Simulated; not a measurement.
# Ni2Al3U, r2SCAN +U: a self-consistent calculation at fixed positions

Program: an electronic-structure code (development build), plane waves with its own PAW datasets. The cell matches entry 1523414 of the Crystallography Open Database, at 1.034 times its volume per atom.

## Input

Lengths are in Å, energies in eV and positions fractional. Keys for the starting density, mixing and convergence are left out.

```yaml
crystal:
  lattice:
    - [5.628196, 0.0, 0.0]
    - [-2.814098, 4.87415932, 0.0]
    - [0.0, 0.0, 4.57234036]
  atoms:
    - { symbol: Ni, position: [0.3333, 0.6667, 0.0], spin: 2.0 }
    - { symbol: Ni, position: [0.6666, 0.3333, 0.0], spin: -2.0 }
    - { symbol: Al, position: [0.5, 0.0, 0.5] }
    - { symbol: Al, position: [0.5, 0.5, 0.5] }
    - { symbol: Al, position: [0.0, 0.5, 0.5] }
    - { symbol: U, position: [0.0, 0.0, 0.0], spin: 2.0 }
kpoints:
  mp_grid: { grid: [4, 4, 4], shift: [0.0, 0.0, 0.5] }
magnetization:
  spin_polarized: true
scf:
  occupations: { method: fermi_dirac }
hamiltonian:
  pseudopotentials: { kind: paw }
  xc: r2scan
  hubbard:
    projectors: all-electron-ortho-atomic
    sites:
      - { species: Ni, l: d, u_eff: 5.12 }
      - { species: U, l: f, u_eff: 5.81 }
basis:
  ecutwfc: 500
```

## Result

- Free energy: -27407.3248 eV per cell, -4567.8875 eV per atom (its zero depends on the PAW datasets)
- Energy extrapolated to zero smearing: -27407.3042 eV per cell
- Valence electrons: 59
- k-points at the start of the run: 32 (the crystal's symmetry wasn't imposed)
- Spin: collinear
- Total spin moment of the cell: about 3.1 μB

Electrons near each atom are the smooth valence density's integral over a sphere (radii in Å: Ni 1.38, Al 1.40, U 1.40). The spheres may overlap, only waves up to 11 Å⁻¹ are summed, and the values aren't ionic charges. The spin moments are the program's own, from other spheres that don't overlap.

| Atom | Electrons | Spin moment, μB |
|---|---|---|
| Ni 1 | 17.28 | 1.02 |
| Ni 2 | 17.28 | -1.02 |
| Al 3 | 1.94 | -0.02 |
| Al 4 | 1.94 | -0.02 |
| Al 5 | 1.95 | -0.02 |
| U 6 | 10.78 | 2.91 |

Long-wave Fourier components of the smooth valence density, as the integral over the cell of the density times exp(-iG·r), in electrons:

| h k l | d, Å | Re | Im |
|---|---|---|---|
| 1 0 0 | 4.874 | -8.21 | 0.02 |
| 1 -1 0 | 4.874 | -8.21 | 0.02 |
| 0 1 0 | 4.874 | -8.21 | 0.00 |
| 0 0 1 | 4.572 | 36.1 | 0.00 |
| 1 0 1 | 3.335 | -7.11 | 0.06 |
| 1 0 -1 | 3.335 | -7.10 | 0.01 |
| 1 -1 1 | 3.335 | -7.09 | 0.01 |
| 1 -1 -1 | 3.335 | -7.09 | 0.05 |
| 0 1 1 | 3.335 | -7.11 | -0.01 |
| 0 1 -1 | 3.335 | -7.08 | 0.00 |
| 2 -1 0 | 2.814 | 31.1 | 0.01 |
| 1 1 0 | 2.814 | 31.0 | 0.01 |
| 1 -2 0 | 2.814 | 31.0 | 0.00 |
| 2 0 0 | 2.437 | -8.23 | -0.09 |

A later search on this cell and these settings reached a lower state, so the state above isn't the ground state. An open f shell has many self-consistent states, and a run often ends in a higher one.
